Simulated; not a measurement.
# KFeC2, r2SCAN: a self-consistent calculation at fixed positions

Program: an electronic-structure code (development build), plane waves with its own PAW datasets. The cell is a known structure type with other elements put in, then strained and with its atoms displaced. It was generated, and needn't be a real material.

## Input

Lengths are in Å, energies in eV and positions fractional. Keys for the starting density, mixing and convergence are left out.

```yaml
crystal:
  lattice:
    - [0.872181, -3.206508, 0.023856]
    - [-0.016182, 1.745966, -2.924919]
    - [5.350545, 3.274164, 0.052318]
  atoms:
    - { symbol: K, position: [0.96198, 0.972866, 0.990109] }
    - { symbol: Fe, position: [0.484026, 0.471298, 0.490407] }
    - { symbol: C, position: [0.201522, 0.755364, 0.660335] }
    - { symbol: C, position: [0.792044, 0.25622, 0.359956] }
kpoints:
  mp_grid: { grid: [6, 6, 3], shift: [0.5, 0.0, 0.5] }
magnetization:
  spin_polarized: false
scf:
  occupations: { method: cold, width: 0.0642 }
  lower_state_search: "off"
hamiltonian:
  pseudopotentials: { kind: paw }
  xc: r2scan
basis:
  ecutwfc: 500
```

## Result

- Free energy: -6525.4131 eV per cell, -1631.3533 eV per atom (its zero depends on the PAW datasets)
- Energy extrapolated to zero smearing: -6525.4126 eV per cell
- Valence electrons: 33
- k-points at the start of the run: 54
- Spin: not polarised

Electrons near each atom are the smooth valence density's integral over a sphere (radii in Å: K 1.40, Fe 1.40, C 1.06). The spheres may overlap, only waves up to 11 Å⁻¹ are summed, and the values aren't ionic charges.

| Atom | Electrons |
|---|---|
| K 1 | 7.95 |
| Fe 2 | 16.05 |
| C 3 | 3.37 |
| C 4 | 3.48 |

Long-wave Fourier components of the smooth valence density, as its integral over the cell times exp(-iG·r), in electrons:

| h k l | d, Å | Re | Im |
|---|---|---|---|
| 0 0 1 | 5.964 | -11.2 | -0.13 |
| 0 0 2 | 2.982 | 14.5 | 2.19 |
| 0 1 0 | 2.917 | -6.19 | -1.22 |
| 1 -1 -1 | 2.877 | -4.68 | 1.82 |
| 1 0 0 | 2.827 | -5.11 | 0.05 |
| 0 1 1 | 2.778 | 11.8 | 4.06 |
| 1 -1 0 | 2.771 | 11.6 | -0.80 |
| 1 0 -1 | 2.754 | 11.6 | 0.93 |
| 0 1 -1 | 2.487 | 17.0 | 1.80 |
| 1 -1 -2 | 2.442 | 15.7 | -1.86 |
| 1 0 1 | 2.393 | 15.4 | 2.60 |
| 1 0 -2 | 2.266 | -3.38 | 0.96 |
| 1 -1 1 | 2.260 | -3.48 | 0.68 |
| 0 1 2 | 2.248 | -2.73 | -2.25 |

This state isn't known to be the ground state.
